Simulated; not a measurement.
# BaMg2Li2Sb2, HSE06: a self-consistent calculation at fixed positions

Program: an electronic-structure code (development build), plane waves with its own PAW datasets. The cell is a known structure type with other elements put in, then strained and with its atoms displaced. It was generated, and needn't be a real material.

## Input

Lengths are in Å, energies in eV and positions fractional. Keys for the starting density, mixing and convergence are left out.

```yaml
crystal:
  lattice:
    - [4.635127, -0.14772, -0.061776]
    - [-2.445493, 4.347216, -0.014016]
    - [-0.031553, -2.946968, 9.118034]
  atoms:
    - { symbol: Ba, position: [0.954953, 0.967326, 0.967926] }
    - { symbol: Mg, position: [0.806494, 0.678574, 0.629618] }
    - { symbol: Mg, position: [0.145491, 0.286756, 0.402897] }
    - { symbol: Li, position: [0.434989, 0.872896, 0.269469] }
    - { symbol: Li, position: [0.567923, 0.166694, 0.731753] }
    - { symbol: Sb, position: [0.71652, 0.465032, 0.249097] }
    - { symbol: Sb, position: [0.210591, 0.423818, 0.724311] }
kpoints:
  mp_grid: { grid: [3, 3, 1], shift: [0, 0, 0] }
magnetization:
  spin_polarized: false
scf:
  occupations: { method: fermi_dirac }
hamiltonian:
  pseudopotentials: { kind: paw }
  xc: hse06
basis:
  ecutwfc: 420
```

## Result

The hybrid ran on the mesh above. Its free energy and density were then corrected to a 5×5×2 mesh, by adding the change that a PBE run showed between the two meshes.

- Free energy: -23192.5402 eV per cell, -3313.2200 eV per atom (its zero depends on the PAW datasets)
- Valence electrons: 66
- k-points at the start of the run: 5
- Spin: not polarised

Electrons near each atom are the smooth valence density's integral over a sphere (radii in Å: Ba 1.40, Mg 1.40, Li 1.40, Sb 1.40). The spheres may overlap, only waves up to 11 Å⁻¹ are summed, and the values aren't ionic charges.

| Atom | Electrons |
|---|---|
| Ba 1 | 7.40 |
| Mg 2 | 8.98 |
| Mg 3 | 8.82 |
| Li 4 | 2.72 |
| Li 5 | 2.89 |
| Sb 6 | 13.16 |
| Sb 7 | 13.29 |

Long-wave Fourier components of the smooth valence density, as its integral over the cell times exp(-iG·r), in electrons:

| h k l | d, Å | Re | Im |
|---|---|---|---|
| 0 0 1 | 9.084 | -8.55 | 3.03 |
| 0 0 2 | 4.542 | -19.5 | -1.94 |
| 0 1 -1 | 4.230 | 14.3 | 3.07 |
| 1 -1 0 | 4.138 | 14.6 | 0.05 |
| 0 1 0 | 4.045 | -18.1 | -7.33 |
| 1 -1 1 | 3.979 | -14.5 | 2.53 |
| 1 0 0 | 3.906 | 8.82 | 2.70 |
| 1 0 -1 | 3.843 | -10.9 | -1.89 |
| 0 1 -2 | 3.653 | 9.00 | -1.62 |
| 1 -1 -1 | 3.583 | 7.70 | -7.02 |
| 1 0 1 | 3.378 | 7.08 | 7.28 |
| 0 1 1 | 3.323 | 4.71 | 2.85 |
| 1 -1 2 | 3.295 | -2.11 | 3.73 |
| 1 0 -2 | 3.260 | -1.35 | -4.34 |

This state isn't known to be the ground state.
